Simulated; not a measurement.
# Ni2CrAl, PBE: a self-consistent calculation at fixed positions

Program: an electronic-structure code (development build), plane waves with its own PAW datasets. The cell is a known structure type with other elements put in, at an estimated volume, with no exact symmetry. It was generated, and needn't be a real material.

## Input

Lengths are in Å, energies in eV and positions fractional. Keys for the starting density, mixing and convergence are left out.

```yaml
crystal:
  lattice:
    - [0.27172884, 2.75040996, 2.94413947]
    - [3.09424462, -0.10128055, 2.89207791]
    - [2.94318261, 2.8221337, -0.08257335]
  atoms:
    - { symbol: Ni, position: [0.972160564, 0.007468923, 0.01439649], spin: 1.93, spin_axis: [0.70206, -0.68306, -0.20131] }
    - { symbol: Cr, position: [0.23141288, 0.269057326, 0.250326493], spin: 2.9, spin_axis: [-0.70844, -0.64129, -0.29472] }
    - { symbol: Ni, position: [0.472892573, 0.535237039, 0.486940111], spin: 1.93, spin_axis: [-0.70206, 0.68306, 0.20131] }
    - { symbol: Al, position: [0.751989854, 0.740436184, 0.74655587] }
kpoints:
  mp_grid: { grid: [6, 5, 5], shift: [0.5, 0.0, 0.0] }
magnetization:
  noncollinear: true
  spin_orbit: false
scf:
  occupations: { method: fermi_dirac }
hamiltonian:
  pseudopotentials: { kind: paw }
  xc: pbe
basis:
  ecutwfc: 420
```

## Result

The moments were held by a constraint that the input above leaves out: spin_locking {"lock_directions": true}.

- Free energy: -15595.5418 eV per cell, -3898.8855 eV per atom (its zero depends on the PAW datasets)
- Energy extrapolated to zero smearing: -15595.4700 eV per cell
- Valence electrons: 53
- k-points at the start of the run: 75
- Spin: spinor wavefunctions
- Total spin moment of the cell: about (-1.8, -1.6, -0.7) μB

Electrons near each atom are the smooth valence density's integral over a sphere (radii in Å: Ni 1.38, Cr 1.40, Al 1.40). The spheres may overlap, only waves up to 11 Å⁻¹ are summed, and the values aren't ionic charges. The spin moments are the program's own, under a smooth weight round each atom that overlaps its neighbours', so an atom can show some of a neighbour's spin and they needn't add up to the total.

| Atom | Electrons | Spin moment (x, y, z), μB |
|---|---|---|
| Ni 1 | 17.91 | -0.04, -0.03, -0.01 |
| Cr 2 | 13.57 | -1.59, -1.44, -0.66 |
| Ni 3 | 17.93 | -0.03, -0.03, -0.01 |
| Al 4 | 2.56 | 0.01, 0.01, 0.00 |

Long-wave Fourier components of the smooth valence density, as its integral over the cell times exp(-iG·r), in electrons:

| h k l | d, Å | Re | Im |
|---|---|---|---|
| 0 1 0 | 3.411 | -0.94 | -6.73 |
| 1 1 1 | 3.375 | 0.11 | 9.37 |
| 0 0 1 | 3.344 | -0.05 | -11.7 |
| 1 0 0 | 3.233 | 1.16 | -9.01 |
| 1 1 0 | 2.963 | 17.2 | 1.05 |
| 0 1 1 | 2.880 | 17.0 | -2.64 |
| 1 0 1 | 2.836 | 16.7 | 3.41 |
| 1 2 1 | 2.117 | 28.5 | -3.05 |
| 0 1 -1 | 2.084 | 27.8 | -3.57 |
| 1 1 2 | 2.039 | 27.7 | 0.58 |
| 1 0 -1 | 2.017 | 27.0 | 4.47 |
| 2 1 1 | 2.015 | 27.0 | 5.05 |
| 1 -1 0 | 2.003 | 26.1 | 7.84 |
| 1 2 0 | 1.814 | 1.03 | 9.37 |
